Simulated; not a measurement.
# NaBr6YCs2, PBE: a self-consistent calculation at fixed positions

Program: an electronic-structure code (development build), plane waves with its own PAW datasets. The cell is disordered. It was generated, and needn't be a real material.

## Input

Lengths are in Å, energies in eV and positions fractional. Keys for the starting density, mixing and convergence are left out.

```yaml
crystal:
  lattice:
    - [7.298631, -0.702833, 1.125969]
    - [-0.711209, 6.737355, -0.661287]
    - [0.208528, -1.360866, 8.063305]
  atoms:
    - { symbol: Na, position: [0.641716, 0.314318, 0.704072] }
    - { symbol: Br, position: [0.912433, 0.803071, 0.807964] }
    - { symbol: Br, position: [0.103117, 0.614052, 0.995795] }
    - { symbol: Br, position: [0.398584, 0.873893, 0.59956] }
    - { symbol: Br, position: [0.327828, 0.461417, 0.150272] }
    - { symbol: Br, position: [0.877547, 0.221799, 0.952759] }
    - { symbol: Br, position: [0.652443, 0.400343, 0.345491] }
    - { symbol: "Y", position: [0.436755, 0.00494, 0.001543] }
    - { symbol: Cs, position: [0.786638, 0.906582, 0.271781] }
    - { symbol: Cs, position: [0.179805, 0.345583, 0.564613] }
kpoints:
  mp_grid: { grid: [3, 3, 3], shift: [0.5, 0.5, 0.5] }
magnetization:
  spin_polarized: false
scf:
  occupations: { method: fermi_dirac }
  lower_state_search: "off"
hamiltonian:
  pseudopotentials: { kind: paw }
  xc: pbe
basis:
  ecutwfc: 420
```

## Result

- Free energy: -33384.9858 eV per cell, -3338.4986 eV per atom (its zero depends on the PAW datasets)
- Energy extrapolated to zero smearing: -33384.9004 eV per cell
- Valence electrons: 80
- k-points at the start of the run: 14
- Spin: not polarised

Electrons near each atom are the smooth valence density's integral over a sphere (radii in Å: Na 1.40, Br 1.40, Y 1.40, Cs 1.40). The spheres may overlap, only waves up to 11 Å⁻¹ are summed, and the values aren't ionic charges.

| Atom | Electrons |
|---|---|
| Na 1 | 8.14 |
| Br 2 | 6.04 |
| Br 3 | 6.07 |
| Br 4 | 6.03 |
| Br 5 | 6.03 |
| Br 6 | 6.07 |
| Br 7 | 6.05 |
| Y 8 | 8.57 |
| Cs 9 | 6.69 |
| Cs 10 | 6.68 |

Long-wave Fourier components of the smooth valence density, as its integral over the cell times exp(-iG·r), in electrons:

| h k l | d, Å | Re | Im |
|---|---|---|---|
| 0 0 1 | 7.811 | 8.64 | 4.82 |
| 1 0 0 | 7.176 | -5.71 | 3.30 |
| 0 1 0 | 6.471 | -0.59 | -6.51 |
| 1 0 1 | 5.707 | 5.52 | 1.01 |
| 0 1 -1 | 5.672 | 2.57 | 1.41 |
| 1 -1 0 | 5.273 | -9.46 | -0.98 |
| 1 -1 1 | 5.125 | -0.96 | -8.76 |
| 1 0 -1 | 4.944 | 4.85 | -4.46 |
| 0 1 1 | 4.497 | 7.59 | 6.06 |
| 1 1 0 | 4.444 | 0.42 | 10.2 |
| 1 1 -1 | 3.986 | -6.28 | 3.84 |
| 0 0 2 | 3.905 | 2.30 | -4.83 |
| 1 -1 -1 | 3.873 | -15.5 | 8.84 |
| 0 1 -2 | 3.751 | 6.63 | -4.04 |

This state isn't known to be the ground state.
